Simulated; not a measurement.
# GeCs2F6, PBE: a self-consistent calculation at fixed positions

Program: an electronic-structure code (development build), plane waves with its own PAW datasets. The cell is strained, with displaced atoms. It was generated, and needn't be a real material.

## Input

Lengths are in Å, energies in eV and positions fractional. Keys for the starting density, mixing and convergence are left out.

```yaml
crystal:
  lattice:
    - [0.110119, 4.392218, 4.550098]
    - [4.59568, -0.035215, 4.695432]
    - [4.516104, 4.457976, 0.044361]
  atoms:
    - { symbol: Ge, position: [0.007523, 0.984829, 0.012075] }
    - { symbol: Cs, position: [0.258132, 0.231254, 0.249206] }
    - { symbol: Cs, position: [0.745402, 0.743753, 0.760525] }
    - { symbol: F, position: [0.783426, 0.217384, 0.208275] }
    - { symbol: F, position: [0.21685, 0.788565, 0.180575] }
    - { symbol: F, position: [0.201614, 0.796535, 0.814312] }
    - { symbol: F, position: [0.806503, 0.183033, 0.797332] }
    - { symbol: F, position: [0.182756, 0.205394, 0.801462] }
    - { symbol: F, position: [0.795141, 0.800479, 0.184276] }
kpoints:
  mp_grid: { grid: [4, 4, 4], shift: [0.0, 0.5, 0.0] }
magnetization:
  spin_polarized: false
scf:
  occupations: { method: fermi_dirac }
  lower_state_search: "off"
hamiltonian:
  pseudopotentials: { kind: paw }
  xc: pbe
basis:
  ecutwfc: 420
```

## Result

- Free energy: -20494.3002 eV per cell, -2277.1445 eV per atom (its zero depends on the PAW datasets)
- Energy extrapolated to zero smearing: -20494.3002 eV per cell
- Valence electrons: 74
- k-points at the start of the run: 32
- Spin: not polarised

Electrons near each atom are the smooth valence density's integral over a sphere (radii in Å: Ge 1.40, Cs 1.40, F 0.96). The spheres may overlap, only waves up to 11 Å⁻¹ are summed, and the values aren't ionic charges.

| Atom | Electrons |
|---|---|
| Ge 1 | 15.41 |
| Cs 2 | 6.68 |
| Cs 3 | 6.68 |
| F 4 | 6.69 |
| F 5 | 6.81 |
| F 6 | 6.79 |
| F 7 | 6.73 |
| F 8 | 6.73 |
| F 9 | 6.73 |

Long-wave Fourier components of the smooth valence density, as its integral over the cell times exp(-iG·r), in electrons:

| h k l | d, Å | Re | Im |
|---|---|---|---|
| 0 1 0 | 5.309 | 23.5 | 1.23 |
| 1 1 1 | 5.255 | 23.2 | 0.12 |
| 0 0 1 | 5.190 | 25.7 | -0.60 |
| 1 0 0 | 5.089 | 22.6 | -0.27 |
| 1 1 0 | 4.597 | 15.9 | -0.47 |
| 0 1 1 | 4.498 | 15.3 | 3.28 |
| 1 0 1 | 4.442 | 15.8 | 0.28 |
| 1 2 1 | 3.284 | 8.97 | 3.82 |
| 0 1 -1 | 3.231 | 10.2 | 3.10 |
| 1 1 2 | 3.172 | 9.94 | 0.54 |
| 2 1 1 | 3.159 | 9.24 | -2.38 |
| 1 0 -1 | 3.150 | 9.57 | -2.52 |
| 1 -1 0 | 3.149 | 8.38 | -0.38 |
| 1 2 0 | 2.806 | 6.60 | 1.31 |

This state isn't known to be the ground state.
